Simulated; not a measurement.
# K2CdSe2O6, LDA: a self-consistent calculation at fixed positions

Program: an electronic-structure code (development build), plane waves with its own PAW datasets. The cell matches entry 1560327 of the Crystallography Open Database, at 1.007 times its volume per atom.

## Input

Lengths are in Å, energies in eV and positions fractional. Keys for the starting density, mixing and convergence are left out.

```yaml
crystal:
  lattice:
    - [5.710142, 0.0, 0.0]
    - [-2.855071, 4.945128, 0.0]
    - [0.0, -3.296749, 6.330215]
  atoms:
    - { symbol: K, position: [0.80396, 0.60782, 0.41178] }
    - { symbol: K, position: [0.19604, 0.39218, 0.58822] }
    - { symbol: Cd, position: [0.0, 0.0, 0.0] }
    - { symbol: Se, position: [0.624, 0.2479, 0.8719] }
    - { symbol: Se, position: [0.376, 0.7521, 0.1281] }
    - { symbol: O, position: [0.74196, 0.01822, 0.76018] }
    - { symbol: O, position: [0.74196, 0.48392, 0.76018] }
    - { symbol: O, position: [0.27626, 0.01822, 0.76018] }
    - { symbol: O, position: [0.25804, 0.98178, 0.23982] }
    - { symbol: O, position: [0.72374, 0.98178, 0.23982] }
    - { symbol: O, position: [0.25804, 0.51608, 0.23982] }
kpoints:
  mp_grid: { grid: [4, 4, 3], shift: [0.0, 0.5, 0.5] }
magnetization:
  spin_polarized: false
scf:
  occupations: { method: fermi_dirac, width: 0.0496 }
  lower_state_search: "off"
hamiltonian:
  pseudopotentials: { kind: paw }
  xc: lda
basis:
  ecutwfc: 420
```

## Result

- Free energy: -25207.5121 eV per cell, -2291.5920 eV per atom (its zero depends on the PAW datasets)
- Energy extrapolated to zero smearing: -25207.5121 eV per cell
- Valence electrons: 106
- k-points at the start of the run: 24
- Spin: not polarised

Electrons near each atom are the smooth valence density's integral over a sphere (radii in Å: K 1.40, Cd 1.40, Se 1.40, O 0.95). The spheres may overlap, only waves up to 11 Å⁻¹ are summed, and the values aren't ionic charges.

| Atom | Electrons |
|---|---|
| K 1 | 7.83 |
| K 2 | 7.83 |
| Cd 3 | 18.66 |
| Se 4 | 16.96 |
| Se 5 | 16.96 |
| O 6 | 5.72 |
| O 7 | 5.72 |
| O 8 | 5.72 |
| O 9 | 5.72 |
| O 10 | 5.72 |
| O 11 | 5.72 |

Long-wave Fourier components of the smooth valence density, as its integral over the cell times exp(-iG·r), in electrons:

| h k l | d, Å | Re | Im |
|---|---|---|---|
| 0 0 1 | 6.330 | 26.9 | 0.00 |
| 1 -1 0 | 4.785 | -0.40 | 0.00 |
| 1 0 0 | 4.785 | -0.38 | 0.00 |
| 0 1 -1 | 4.785 | -0.38 | 0.00 |
| 0 1 0 | 4.386 | 16.8 | 0.00 |
| 1 0 -1 | 4.386 | 16.8 | 0.00 |
| 1 -1 1 | 4.386 | 16.8 | 0.00 |
| 1 -1 -1 | 3.425 | -15.7 | 0.00 |
| 0 1 -2 | 3.425 | -15.7 | 0.00 |
| 1 0 1 | 3.425 | -15.7 | 0.00 |
| 0 0 2 | 3.165 | -9.48 | 0.00 |
| 1 0 -2 | 3.012 | 42.3 | 0.00 |
| 0 1 1 | 3.012 | 42.3 | 0.00 |
| 1 -1 2 | 3.012 | 42.3 | 0.00 |

This state isn't known to be the ground state.
